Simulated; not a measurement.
# NaN4P2, Hartree-Fock: a self-consistent calculation at fixed positions

Program: an electronic-structure code (development build), plane waves with its own PAW datasets. The cell is a crystal's, with a point defect. It was generated, and needn't be a real material.

## Input

Lengths are in Å, energies in eV and positions fractional. Keys for the starting density, mixing and convergence are left out.

```yaml
crystal:
  lattice:
    - [-2.567238, 2.567364, 3.627396]
    - [2.518115, -2.53513, 3.569409]
    - [2.598229, 2.566121, -3.604421]
  atoms:
    - { symbol: Na, position: [0.539451, 0.539881, 0.049398] }
    - { symbol: "N", position: [0.409958, 0.263534, 0.381006] }
    - { symbol: "N", position: [0.797802, 0.114661, 0.151953] }
    - { symbol: "N", position: [0.874715, 0.031925, 0.645858] }
    - { symbol: "N", position: [0.97155, 0.649012, 0.878861] }
    - { symbol: P, position: [0.03524, 0.041107, 0.02338] }
    - { symbol: P, position: [0.729754, 0.267709, 0.570693] }
kpoints:
  mp_grid: { grid: [3, 3, 3], shift: [0, 0, 0] }
magnetization:
  spin_polarized: false
scf:
  occupations: { method: fermi_dirac }
hamiltonian:
  pseudopotentials: { kind: paw }
  xc: hf
total_charge: -1
basis:
  ecutwfc: 420
```

## Result

The hybrid ran on the mesh above. Its free energy and density were then corrected to a 4×4×5 mesh, by adding the change that a PBE run showed between the two meshes.

- Free energy: -4463.8040 eV per cell, -637.6863 eV per atom (its zero depends on the PAW datasets)
- Valence electrons: 40
- k-points at the start of the run: 14
- Spin: not polarised

Electrons near each atom are the smooth valence density's integral over a sphere (radii in Å: Na 1.40, N 1.02, P 1.39). The spheres may overlap, only waves up to 11 Å⁻¹ are summed, and the values aren't ionic charges.

| Atom | Electrons |
|---|---|
| Na 1 | 8.29 |
| N 2 | 5.68 |
| N 3 | 5.20 |
| N 4 | 5.57 |
| N 5 | 5.36 |
| P 6 | 7.39 |
| P 7 | 8.05 |

Long-wave Fourier components of the smooth valence density, as its integral over the cell times exp(-iG·r), in electrons:

| h k l | d, Å | Re | Im |
|---|---|---|---|
| 1 0 0 | 4.197 | -0.01 | 9.66 |
| 1 0 -1 | 4.197 | 2.21 | -6.62 |
| 0 1 -1 | 4.161 | -0.94 | 7.07 |
| 0 1 0 | 4.143 | -0.49 | -5.77 |
| 0 0 1 | 3.646 | 6.81 | -1.68 |
| 1 -1 0 | 3.602 | 8.25 | -0.04 |
| 1 1 -1 | 3.598 | 5.78 | -2.50 |
| 1 -1 1 | 2.567 | 3.85 | -2.09 |
| 2 0 -1 | 2.566 | 7.15 | -6.11 |
| 1 1 -2 | 2.565 | 7.67 | 9.63 |
| 1 -1 -1 | 2.558 | 3.01 | 2.51 |
| 1 1 0 | 2.557 | 8.73 | 4.95 |
| 0 2 -1 | 2.525 | 6.91 | -8.31 |
| 1 0 1 | 2.197 | -2.52 | 7.99 |

This state isn't known to be the ground state.
